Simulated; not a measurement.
# Bi2Pd, r2SCAN: a self-consistent calculation at fixed positions

Program: an electronic-structure code (development build), plane waves with its own PAW datasets. The cell is a crystal's, with a point defect. It was generated, and needn't be a real material.

## Input

Lengths are in Å, energies in eV and positions fractional. Keys for the starting density, mixing and convergence are left out.

```yaml
crystal:
  lattice:
    - [4.190708, -0.05411, 0.025985]
    - [-2.142215, 3.892015, -0.046616]
    - [0.034954, -0.052226, 5.686129]
  atoms:
    - { symbol: Bi, position: [0.246214, 0.65501, 0.260216] }
    - { symbol: Bi, position: [0.609045, 0.339949, 0.765252] }
    - { symbol: Pd, position: [0.033081, 0.019685, 0.956057] }
kpoints:
  mp_grid: { grid: [5, 5, 3], shift: [0.0, 0.0, 0.0] }
magnetization:
  spin_polarized: false
scf:
  occupations: { method: methfessel_paxton, width: 0.0216 }
  lower_state_search: "off"
hamiltonian:
  pseudopotentials: { kind: paw }
  xc: r2scan
basis:
  ecutwfc: 500
```

## Result

- Free energy: -31807.2731 eV per cell, -10602.4244 eV per atom (its zero depends on the PAW datasets)
- Energy extrapolated to zero smearing: -31807.2732 eV per cell
- Valence electrons: 48
- k-points at the start of the run: 38
- Spin: not polarised

Electrons near each atom are the smooth valence density's integral over a sphere (radii in Å: Bi 1.40, Pd 1.40). The spheres may overlap, only waves up to 11 Å⁻¹ are summed, and the values aren't ionic charges.

| Atom | Electrons |
|---|---|
| Bi 1 | 12.69 |
| Bi 2 | 12.89 |
| Pd 3 | 17.42 |

Long-wave Fourier components of the smooth valence density, as its integral over the cell times exp(-iG·r), in electrons:

| h k l | d, Å | Re | Im |
|---|---|---|---|
| 0 0 1 | 5.685 | 15.6 | 4.29 |
| 0 1 0 | 3.864 | 2.83 | -1.88 |
| 1 -1 0 | 3.722 | 4.22 | -5.47 |
| 1 0 0 | 3.645 | 5.98 | -6.22 |
| 0 1 -1 | 3.222 | -2.85 | -6.17 |
| 0 1 1 | 3.170 | 25.7 | 0.94 |
| 1 -1 1 | 3.142 | 24.8 | 7.11 |
| 1 -1 -1 | 3.087 | -0.90 | -11.1 |
| 1 0 1 | 3.072 | -1.90 | -4.65 |
| 1 0 -1 | 3.066 | 22.9 | 1.74 |
| 0 0 2 | 2.843 | -5.18 | 8.21 |
| 0 1 -2 | 2.309 | 12.8 | -4.61 |
| 1 -1 2 | 2.280 | 13.7 | 5.70 |
| 0 1 2 | 2.271 | 14.2 | 2.78 |

This state isn't known to be the ground state.
